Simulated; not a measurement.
# B6Ag4Li6, r2SCAN: a self-consistent calculation at fixed positions

Program: an electronic-structure code (development build), plane waves with its own PAW datasets. The cell is a slab in vacuum. It was generated, and needn't be a real material.

## Input

Lengths are in Å, energies in eV and positions fractional. Keys for the starting density, mixing and convergence are left out.

```yaml
crystal:
  lattice:
    - [5.585991, 0.0, 0.0]
    - [-0.042924, -5.741216, 0.0]
    - [0.0, 0.0, 21.48914658]
  atoms:
    - { symbol: B, position: [0.252212, 0.243016, 0.39958205] }
    - { symbol: B, position: [0.254072, 0.737442, 0.39824966] }
    - { symbol: B, position: [0.781128, 0.749165, 0.52931907] }
    - { symbol: B, position: [0.74786, 0.224304, 0.53113801] }
    - { symbol: Ag, position: [0.001536, 0.988072, 0.60274596] }
    - { symbol: Ag, position: [0.481408, 0.51099, 0.59514121] }
    - { symbol: Ag, position: [0.463396, 0.991524, 0.46029799] }
    - { symbol: Ag, position: [0.021514, 0.489893, 0.46465704] }
    - { symbol: Li, position: [0.994564, 0.483465, 0.60445149] }
    - { symbol: Li, position: [0.495881, 0.955912, 0.60392857] }
    - { symbol: Li, position: [0.485976, 0.52135, 0.4626788] }
    - { symbol: Li, position: [0.001769, 0.976718, 0.46178794] }
    - { symbol: B, position: [0.233372, 0.24133, 0.52890697] }
    - { symbol: B, position: [0.756727, 0.748063, 0.39900026] }
    - { symbol: Li, position: [0.725632, 0.247299, 0.39554852] }
    - { symbol: Li, position: [0.260784, 0.739255, 0.53705974] }
kpoints:
  mp_grid: { grid: [3, 3, 1], shift: [0.0, 0.5, 0.0] }
magnetization:
  spin_polarized: false
scf:
  occupations: { method: fermi_dirac }
  lower_state_search: "off"
hamiltonian:
  pseudopotentials: { kind: paw }
  xc: r2scan
efield:
  axis: 3
  dipole_correction: true
basis:
  ecutwfc: 500
```

## Result

- Free energy: -32569.0818 eV per cell, -2035.5676 eV per atom (its zero depends on the PAW datasets)
- Energy extrapolated to zero smearing: -32568.9820 eV per cell
- Valence electrons: 112
- k-points at the start of the run: 5
- Spin: not polarised

Electrons near each atom are the smooth valence density's integral over a sphere (radii in Å: B 1.15, Ag 1.40, Li 1.40). The spheres may overlap, only waves up to 11 Å⁻¹ are summed, and the values aren't ionic charges.

| Atom | Electrons |
|---|---|
| B 1 | 2.22 |
| B 2 | 2.18 |
| B 3 | 2.32 |
| B 4 | 2.23 |
| Ag 5 | 18.07 |
| Ag 6 | 18.10 |
| Ag 7 | 18.31 |
| Ag 8 | 18.31 |
| Li 9 | 2.68 |
| Li 10 | 2.69 |
| Li 11 | 3.07 |
| Li 12 | 3.13 |
| B 13 | 2.35 |
| B 14 | 2.13 |
| Li 15 | 2.63 |
| Li 16 | 3.39 |

Long-wave Fourier components of the smooth valence density, as its integral over the cell times exp(-iG·r), in electrons:

| h k l | d, Å | Re | Im |
|---|---|---|---|
| 0 0 1 | 21.489 | -98.7 | 10.6 |
| 0 0 2 | 10.745 | 64.6 | -14.5 |
| 0 0 3 | 7.163 | -23.6 | 8.39 |
| 0 1 0 | 5.741 | 0.17 | 3.59 |
| 1 0 0 | 5.586 | 0.56 | -8.65 |
| 0 1 1 | 5.547 | -1.34 | -2.72 |
| 0 1 -1 | 5.547 | 2.08 | -3.15 |
| 1 0 1 | 5.406 | -0.35 | 9.31 |
| 1 0 -1 | 5.406 | -0.11 | 6.61 |
| 0 0 4 | 5.372 | -9.26 | 6.34 |
| 0 1 2 | 5.064 | 1.15 | 1.58 |
| 0 1 -2 | 5.064 | -4.35 | 1.07 |
| 1 0 2 | 4.956 | 0.11 | -7.91 |
| 1 0 -2 | 4.956 | -0.97 | -4.50 |

This state isn't known to be the ground state.
